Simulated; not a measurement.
# Br2Mg, BLYP: a self-consistent calculation at fixed positions

Program: an electronic-structure code (development build), plane waves with its own PAW datasets. The cell is a known structure type with other elements put in, at an estimated volume. It was generated, and needn't be a real material.

## Input

Lengths are in Å, energies in eV and positions fractional. Keys for the starting density, mixing and convergence are left out.

```yaml
crystal:
  lattice:
    - [3.799643, 0.0, 0.0]
    - [-1.899821, 3.290589, 0.0]
    - [0.0, 0.0, 6.185247]
  atoms:
    - { symbol: Br, position: [0.3333, 0.6667, 0.23] }
    - { symbol: Br, position: [0.6667, 0.3333, 0.77] }
    - { symbol: Mg, position: [0.0, 0.0, 0.0] }
kpoints:
  mp_grid: { grid: [6, 6, 3], shift: [0.0, 0.0, 0.0] }
magnetization:
  spin_polarized: false
scf:
  occupations: { method: fermi_dirac, width: 0.0424 }
  lower_state_search: "off"
hamiltonian:
  pseudopotentials: { kind: paw }
  xc: blyp
basis:
  ecutwfc: 420
```

## Result

- Free energy: -7520.9010 eV per cell, -2506.9670 eV per atom (its zero depends on the PAW datasets)
- Energy extrapolated to zero smearing: -7520.9010 eV per cell
- Valence electrons: 24
- k-points at the start of the run: 34
- Spin: not polarised

Electrons near each atom are the smooth valence density's integral over a sphere (radii in Å: Br 1.40, Mg 1.40). The spheres may overlap, only waves up to 11 Å⁻¹ are summed, and the values aren't ionic charges.

| Atom | Electrons |
|---|---|
| Br 1 | 6.20 |
| Br 2 | 6.20 |
| Mg 3 | 9.04 |

Long-wave Fourier components of the smooth valence density, as its integral over the cell times exp(-iG·r), in electrons:

| h k l | d, Å | Re | Im |
|---|---|---|---|
| 0 0 1 | 6.185 | 10.3 | 0.00 |
| 0 1 0 | 3.291 | 3.93 | 0.00 |
| 1 0 0 | 3.291 | 3.93 | 0.00 |
| 1 -1 0 | 3.291 | 3.92 | 0.00 |
| 0 0 2 | 3.093 | 1.32 | 0.00 |
| 0 1 1 | 2.905 | 11.3 | 0.00 |
| 0 1 -1 | 2.905 | 1.89 | 0.00 |
| 1 0 1 | 2.905 | 1.89 | 0.00 |
| 1 0 -1 | 2.905 | 11.3 | 0.00 |
| 1 -1 1 | 2.905 | 11.3 | 0.00 |
| 1 -1 -1 | 2.905 | 1.89 | 0.00 |
| 0 1 2 | 2.254 | 8.15 | 0.00 |
| 0 1 -2 | 2.254 | 6.78 | 0.00 |
| 1 0 2 | 2.254 | 6.78 | 0.00 |

This state isn't known to be the ground state.
